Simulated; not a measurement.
# Cs2Ho2Ag2Te6, r2SCAN: a self-consistent calculation at fixed positions

Program: an electronic-structure code (development build), plane waves with its own PAW datasets. The cell is a known structure type with other elements put in, at an estimated volume. It was generated, and needn't be a real material.

## Input

Lengths are in Å, energies in eV and positions fractional. Keys for the starting density, mixing and convergence are left out.

```yaml
crystal:
  lattice:
    - [4.386603, 0.0, 0.0]
    - [2.193302, -8.239286, 0.0]
    - [0.0, 0.0, -11.501262]
  atoms:
    - { symbol: Cs, position: [0.24779, 0.50442, 0.75] }
    - { symbol: Cs, position: [0.75221, 0.49558, 0.25] }
    - { symbol: Ho, position: [0.5, 0.0, 0.5] }
    - { symbol: Ho, position: [0.5, 0.0, 0.0] }
    - { symbol: Ag, position: [0.04068, 0.91864, 0.25] }
    - { symbol: Ag, position: [0.95932, 0.08136, 0.75] }
    - { symbol: Te, position: [0.12335, 0.7533, 0.45478] }
    - { symbol: Te, position: [0.87665, 0.2467, 0.95478] }
    - { symbol: Te, position: [0.87665, 0.2467, 0.54522] }
    - { symbol: Te, position: [0.12335, 0.7533, 0.04522] }
    - { symbol: Te, position: [0.43613, 0.12774, 0.25] }
    - { symbol: Te, position: [0.56387, 0.87226, 0.75] }
kpoints:
  mp_grid: { grid: [4, 3, 2], shift: [0.0, 0.0, 0.0] }
magnetization:
  spin_polarized: false
scf:
  occupations: { method: fermi_dirac }
  lower_state_search: standard
hamiltonian:
  pseudopotentials: { kind: paw }
  xc: r2scan
basis:
  ecutwfc: 500
```

## Result

- Free energy: -91217.2328 eV per cell, -7601.4361 eV per atom (its zero depends on the PAW datasets)
- Energy extrapolated to zero smearing: -91216.8733 eV per cell
- Valence electrons: 194
- k-points at the start of the run: 14
- Spin: not polarised

Electrons near each atom are the smooth valence density's integral over a sphere (radii in Å: Cs 1.40, Ho 1.40, Ag 1.40, Te 1.40). The spheres may overlap, only waves up to 11 Å⁻¹ are summed, and the values aren't ionic charges.

| Atom | Electrons |
|---|---|
| Cs 1 | 6.69 |
| Cs 2 | 6.69 |
| Ho 3 | 18.85 |
| Ho 4 | 18.85 |
| Ag 5 | 18.11 |
| Ag 6 | 18.11 |
| Te 7 | 14.18 |
| Te 8 | 14.18 |
| Te 9 | 14.18 |
| Te 10 | 14.18 |
| Te 11 | 14.19 |
| Te 12 | 14.19 |

Long-wave Fourier components of the smooth valence density, as its integral over the cell times exp(-iG·r), in electrons:

| h k l | d, Å | Re | Im |
|---|---|---|---|
| 0 1 0 | 8.239 | 76.7 | 0.00 |
| 0 1 1 | 6.698 | 12.1 | 0.00 |
| 0 1 -1 | 6.698 | -12.1 | 0.00 |
| 0 0 2 | 5.751 | 8.60 | 0.00 |
| 0 1 2 | 4.716 | 0.51 | 0.00 |
| 0 1 -2 | 4.716 | 0.51 | 0.00 |
| 1 0 0 | 4.239 | 9.41 | 0.00 |
| 1 1 0 | 4.239 | 9.41 | 0.00 |
| 0 2 0 | 4.120 | 9.31 | 0.00 |
| 1 0 1 | 3.977 | -16.4 | 0.00 |
| 1 0 -1 | 3.977 | 16.4 | 0.00 |
| 1 1 1 | 3.977 | 16.4 | 0.00 |
| 1 1 -1 | 3.977 | -16.4 | 0.00 |
| 0 2 1 | 3.878 | 3.30 | 0.00 |

This state isn't known to be the ground state.
